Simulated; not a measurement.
# Pd2Ga4Tm2, PBE +U: a self-consistent calculation at fixed positions

Program: an electronic-structure code (development build), plane waves with its own PAW datasets. The cell is strained, with displaced atoms. It was generated, and needn't be a real material.

## Input

Lengths are in Å, energies in eV and positions fractional. Keys for the starting density, mixing and convergence are left out.

```yaml
crystal:
  lattice:
    - [4.354454, -0.030934, -0.066508]
    - [2.212676, -5.102712, -0.018397]
    - [0.100419, 0.019575, -6.522394]
  atoms:
    - { symbol: Pd, position: [0.786635, 0.338976, 0.733684], spin: 1.0 }
    - { symbol: Pd, position: [0.185324, 0.653262, 0.254847], spin: 1.0 }
    - { symbol: Ga, position: [0.403782, 0.237995, 0.93095] }
    - { symbol: Ga, position: [0.592067, 0.726303, 0.433741] }
    - { symbol: Ga, position: [0.669245, 0.701651, 0.089724] }
    - { symbol: Ga, position: [0.304987, 0.297375, 0.563235] }
    - { symbol: Tm, position: [0.041805, 0.814912, 0.715335], spin: 2.0 }
    - { symbol: Tm, position: [0.890701, 0.189554, 0.257599], spin: 2.0 }
kpoints:
  mp_grid: { grid: [5, 4, 3], shift: [0.0, 0.0, 0.5] }
magnetization:
  spin_polarized: true
scf:
  occupations: { method: fermi_dirac }
hamiltonian:
  pseudopotentials: { kind: paw }
  xc: pbe
  hubbard:
    projectors: all-electron-ortho-atomic
    sites:
      - { species: Pd, l: d, u: 3.47, j: 0.65 }
      - { species: Tm, l: f, u: 5.4, j: 0.81 }
basis:
  ecutwfc: 420
```

## Result

- Free energy: -54901.5014 eV per cell, -6862.6877 eV per atom (its zero depends on the PAW datasets)
- Energy extrapolated to zero smearing: -54901.3918 eV per cell
- Valence electrons: 134
- k-points at the start of the run: 31
- Spin: collinear
- Total spin moment of the cell: about 3.2 μB

Electrons near each atom are the smooth valence density's integral over a sphere (radii in Å: Pd 1.40, Ga 1.40, Tm 1.40). The spheres may overlap, only waves up to 11 Å⁻¹ are summed, and the values aren't ionic charges. The spin moments are the program's own, from other spheres that don't overlap.

| Atom | Electrons | Spin moment, μB |
|---|---|---|
| Pd 1 | 17.66 | 0.00 |
| Pd 2 | 17.72 | 0.00 |
| Ga 3 | 12.23 | 0.00 |
| Ga 4 | 12.47 | 0.00 |
| Ga 5 | 12.35 | 0.00 |
| Ga 6 | 12.37 | 0.00 |
| Tm 7 | 20.86 | 1.56 |
| Tm 8 | 20.87 | 1.56 |

Long-wave Fourier components of the smooth valence density, as its integral over the cell times exp(-iG·r), in electrons:

| h k l | d, Å | Re | Im |
|---|---|---|---|
| 0 0 1 | 6.520 | -8.67 | -2.11 |
| 0 1 0 | 5.087 | -9.34 | -0.73 |
| 0 1 -1 | 4.023 | -6.64 | -5.56 |
| 1 1 0 | 4.022 | 18.0 | 4.70 |
| 0 1 1 | 3.998 | 9.49 | -0.84 |
| 1 0 0 | 3.981 | 14.3 | 6.62 |
| 1 1 1 | 3.464 | -18.3 | -0.91 |
| 1 0 1 | 3.445 | -2.19 | 7.19 |
| 1 1 -1 | 3.384 | 9.36 | 4.39 |
| 1 0 -1 | 3.353 | -8.53 | 3.34 |
| 0 0 2 | 3.260 | -32.6 | -8.27 |
| 0 1 -2 | 2.752 | -8.82 | -3.10 |
| 0 1 2 | 2.737 | 4.14 | 1.96 |
| 1 2 0 | 2.694 | -0.80 | 0.23 |

This state isn't known to be the ground state. An open f shell has many self-consistent states, and a run often ends in a higher one.
